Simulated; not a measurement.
# Ag2YIn, a composed functional +U: a self-consistent calculation at fixed positions

Program: an electronic-structure code (development build), plane waves with its own PAW datasets. The cell is strained, with displaced atoms. It was generated, and needn't be a real material.

## Input

Lengths are in Å, energies in eV and positions fractional. Keys for the starting density, mixing and convergence are left out.

```yaml
crystal:
  lattice:
    - [-0.08429, 3.495478, 3.609958]
    - [3.300422, -0.023535, 3.549203]
    - [3.300866, 3.435167, -0.023979]
  atoms:
    - { symbol: Ag, position: [0.113156, 0.231295, 0.292772] }
    - { symbol: Ag, position: [0.780085, 0.754865, 0.638865] }
    - { symbol: "Y", position: [0.484372, 0.536247, 0.476974] }
    - { symbol: In, position: [0.990156, 0.945986, 0.992812] }
kpoints:
  mp_grid: { grid: [5, 5, 5], shift: [0.5, 0.5, 0.0] }
magnetization:
  spin_polarized: false
scf:
  occupations: { method: gaussian, width: 0.0178 }
  lower_state_search: "off"
hamiltonian:
  pseudopotentials: { kind: paw }
  xc: { exchange: r2scan, correlation: pbesol }
  hubbard:
    projectors: all-electron-ortho-atomic
    sites: [{ species: "Y", l: d, u_eff: 2.85 }]
basis:
  ecutwfc: 500
```

## Result

- Free energy: -24710.1601 eV per cell, -6177.5400 eV per atom (its zero depends on the PAW datasets)
- Energy extrapolated to zero smearing: -24710.1600 eV per cell
- Valence electrons: 62
- k-points at the start of the run: 63
- Spin: not polarised

Electrons near each atom are the smooth valence density's integral over a sphere (radii in Å: Ag 1.40, Y 1.40, In 1.40). The spheres may overlap, only waves up to 11 Å⁻¹ are summed, and the values aren't ionic charges.

| Atom | Electrons |
|---|---|
| Ag 1 | 18.30 |
| Ag 2 | 18.30 |
| Y 3 | 8.89 |
| In 4 | 11.64 |

Eigenvalues of the Hubbard occupation matrices (for one spin):

- Y 3 4d: 0.17 0.18 0.21 0.25 0.26

Long-wave Fourier components of the smooth valence density, as the integral over the cell of the density times exp(-iG·r), in electrons:

| h k l | d, Å | Re | Im |
|---|---|---|---|
| 1 0 0 | 4.082 | 16.8 | 4.89 |
| 0 1 0 | 3.989 | 4.41 | 4.79 |
| 0 0 1 | 3.987 | -11.0 | -3.50 |
| 1 1 1 | 3.949 | -1.15 | 2.04 |
| 1 1 0 | 3.591 | -7.51 | -6.11 |
| 1 0 1 | 3.476 | -9.35 | -12.2 |
| 0 1 1 | 3.341 | -10.7 | -3.76 |
| 2 1 1 | 2.510 | 19.9 | 17.5 |
| 0 1 -1 | 2.485 | 27.8 | -2.81 |
| 1 0 -1 | 2.476 | 21.5 | 1.28 |
| 1 -1 0 | 2.439 | 27.7 | 5.05 |
| 1 2 1 | 2.417 | 24.6 | 15.7 |
| 1 1 2 | 2.380 | 22.3 | 17.3 |
| 2 1 0 | 2.170 | -11.2 | -8.50 |

This state isn't known to be the ground state.
